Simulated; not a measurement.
# Mg4Mo4N8, PBE: a self-consistent calculation at fixed positions

Program: an electronic-structure code (development build), plane waves with its own PAW datasets. The cell is a slab in vacuum. It was generated, and needn't be a real material.

## Input

Lengths are in Å, energies in eV and positions fractional. Keys for the starting density, mixing and convergence are left out.

```yaml
crystal:
  lattice:
    - [2.89543, 0.0, 0.0]
    - [-1.466835, 2.493949, 0.0]
    - [0.0, 0.0, 36.89431244]
  atoms:
    - { symbol: Mg, position: [0.939018, 0.954311, 0.30370148] }
    - { symbol: Mg, position: [0.935723, 0.032871, 0.58691266] }
    - { symbol: Mg, position: [0.039814, 0.984325, 0.44581903] }
    - { symbol: Mg, position: [0.993779, 0.977992, 0.72947079] }
    - { symbol: Mo, position: [0.313485, 0.625875, 0.23038782] }
    - { symbol: Mo, position: [0.354532, 0.655301, 0.51917323] }
    - { symbol: Mo, position: [0.735603, 0.332804, 0.37388526] }
    - { symbol: Mo, position: [0.674851, 0.354198, 0.6570797] }
    - { symbol: "N", position: [0.331999, 0.681084, 0.34349306] }
    - { symbol: "N", position: [0.365704, 0.70883, 0.62699766] }
    - { symbol: "N", position: [0.619748, 0.387076, 0.48551808] }
    - { symbol: "N", position: [0.648532, 0.384449, 0.76961219] }
    - { symbol: "N", position: [0.302712, 0.668199, 0.40166129] }
    - { symbol: "N", position: [0.312539, 0.69642, 0.68948096] }
    - { symbol: "N", position: [0.656232, 0.346624, 0.26123294] }
    - { symbol: "N", position: [0.659295, 0.37833, 0.5466294] }
kpoints:
  mp_grid: { grid: [7, 7, 1], shift: [0.0, 0.0, 0.0] }
magnetization:
  spin_polarized: false
scf:
  occupations: { method: fermi_dirac }
  lower_state_search: "off"
hamiltonian:
  pseudopotentials: { kind: paw }
  xc: pbe
efield:
  axis: 3
  dipole_correction: true
  amplitude: -0.222
basis:
  ecutwfc: 420
```

## Result

- Free energy: -30591.7297 eV per cell, -1911.9831 eV per atom (its zero depends on the PAW datasets)
- Energy extrapolated to zero smearing: -30591.6630 eV per cell
- Valence electrons: 136
- k-points at the start of the run: 25
- Spin: not polarised

Electrons near each atom are the smooth valence density's integral over a sphere (radii in Å: Mg 1.40, Mo 1.40, N 1.02). The spheres may overlap, only waves up to 11 Å⁻¹ are summed, and the values aren't ionic charges.

| Atom | Electrons |
|---|---|
| Mg 1 | 9.47 |
| Mg 2 | 9.61 |
| Mg 3 | 9.48 |
| Mg 4 | 9.53 |
| Mo 5 | 13.08 |
| Mo 6 | 14.14 |
| Mo 7 | 14.30 |
| Mo 8 | 13.76 |
| N 9 | 5.25 |
| N 10 | 5.21 |
| N 11 | 5.17 |
| N 12 | 4.31 |
| N 13 | 5.36 |
| N 14 | 5.12 |
| N 15 | 5.11 |
| N 16 | 5.37 |

Long-wave Fourier components of the smooth valence density, as its integral over the cell times exp(-iG·r), in electrons:

| h k l | d, Å | Re | Im |
|---|---|---|---|
| 0 0 1 | 36.894 | -73.7 | -5.98 |
| 0 0 2 | 18.447 | -15.3 | -3.43 |
| 0 0 3 | 12.298 | 18.5 | 6.30 |
| 0 0 4 | 9.224 | 11.3 | 4.30 |
| 0 0 5 | 7.379 | -3.54 | -1.93 |
| 0 0 6 | 6.149 | -4.34 | -12.8 |
| 0 0 7 | 5.271 | -13.8 | 12.1 |
| 0 0 8 | 4.612 | 15.4 | -0.81 |
| 0 0 9 | 4.099 | 5.18 | 1.77 |
| 0 0 10 | 3.689 | -8.23 | -4.93 |
| 0 0 11 | 3.354 | -2.44 | -4.62 |
| 0 0 12 | 3.075 | -0.79 | 6.21 |
| 0 0 13 | 2.838 | 6.04 | 15.0 |
| 0 0 14 | 2.635 | 1.78 | -31.2 |

This state isn't known to be the ground state.
